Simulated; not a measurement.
# Al2W2O8, PBE: a self-consistent calculation at fixed positions

Program: an electronic-structure code (development build), plane waves with its own PAW datasets. The cell is a slab in vacuum. It was generated, and needn't be a real material.

## Input

Lengths are in Å, energies in eV and positions fractional. Keys for the starting density, mixing and convergence are left out.

```yaml
crystal:
  lattice:
    - [5.508786, 0.0, 0.0]
    - [0.155162, 4.692568, 0.0]
    - [0.0, 0.0, 20.50917604]
  atoms:
    - { symbol: Al, position: [0.554202, 0.537912, 0.56573528] }
    - { symbol: Al, position: [0.838973, 0.511954, 0.4372947] }
    - { symbol: W, position: [0.355944, 0.983953, 0.44538609] }
    - { symbol: W, position: [0.088505, 0.972574, 0.55355936] }
    - { symbol: O, position: [0.282282, 0.701334, 0.59135155] }
    - { symbol: O, position: [0.875252, 0.321748, 0.51944167] }
    - { symbol: O, position: [0.110403, 0.307706, 0.39267254] }
    - { symbol: O, position: [0.571911, 0.725976, 0.47358497] }
    - { symbol: O, position: [0.377143, 0.205618, 0.52409307] }
    - { symbol: O, position: [0.046426, 0.780234, 0.48140227] }
    - { symbol: O, position: [0.770236, 0.869223, 0.60732746] }
    - { symbol: O, position: [0.655412, 0.150928, 0.39637021] }
kpoints:
  mp_grid: { grid: [3, 4, 1], shift: [0.0, 0.0, 0.0] }
magnetization:
  spin_polarized: false
scf:
  occupations: { method: fermi_dirac }
hamiltonian:
  pseudopotentials: { kind: paw }
  xc: pbe
basis:
  ecutwfc: 420
efield:
  axis: 3
  dipole_correction: true
```

## Result

- Free energy: -26383.2429 eV per cell, -2198.6036 eV per atom (its zero depends on the PAW datasets)
- Energy extrapolated to zero smearing: -26383.2306 eV per cell
- Valence electrons: 82
- k-points at the start of the run: 7
- Spin: not polarised

Electrons near each atom are the smooth valence density's integral over a sphere (radii in Å: Al 1.40, W 1.40, O 0.95). The spheres may overlap, only waves up to 11 Å⁻¹ are summed, and the values aren't ionic charges.

| Atom | Electrons |
|---|---|
| Al 1 | 2.63 |
| Al 2 | 2.76 |
| W 3 | 12.95 |
| W 4 | 13.33 |
| O 5 | 5.85 |
| O 6 | 5.68 |
| O 7 | 5.51 |
| O 8 | 5.90 |
| O 9 | 5.75 |
| O 10 | 5.90 |
| O 11 | 5.51 |
| O 12 | 5.51 |

Long-wave Fourier components of the smooth valence density, as its integral over the cell times exp(-iG·r), in electrons:

| h k l | d, Å | Re | Im |
|---|---|---|---|
| 0 0 1 | 20.509 | -73.9 | -0.52 |
| 0 0 2 | 10.255 | 52.7 | 0.52 |
| 0 0 3 | 6.836 | -26.7 | 0.15 |
| 1 0 0 | 5.506 | 3.06 | -10.4 |
| 1 0 1 | 5.317 | -3.12 | 13.6 |
| 1 0 -1 | 5.317 | -2.31 | 6.59 |
| 0 0 4 | 5.127 | 4.86 | -1.15 |
| 1 0 2 | 4.851 | 2.16 | -15.9 |
| 1 0 -2 | 4.851 | 1.61 | -2.41 |
| 0 1 0 | 4.693 | 20.3 | 3.17 |
| 0 1 1 | 4.574 | -27.3 | -2.66 |
| 0 1 -1 | 4.574 | -9.45 | -3.86 |
| 1 0 3 | 4.288 | -0.53 | 16.5 |
| 1 0 -3 | 4.288 | -1.52 | -2.26 |

This state isn't known to be the ground state.
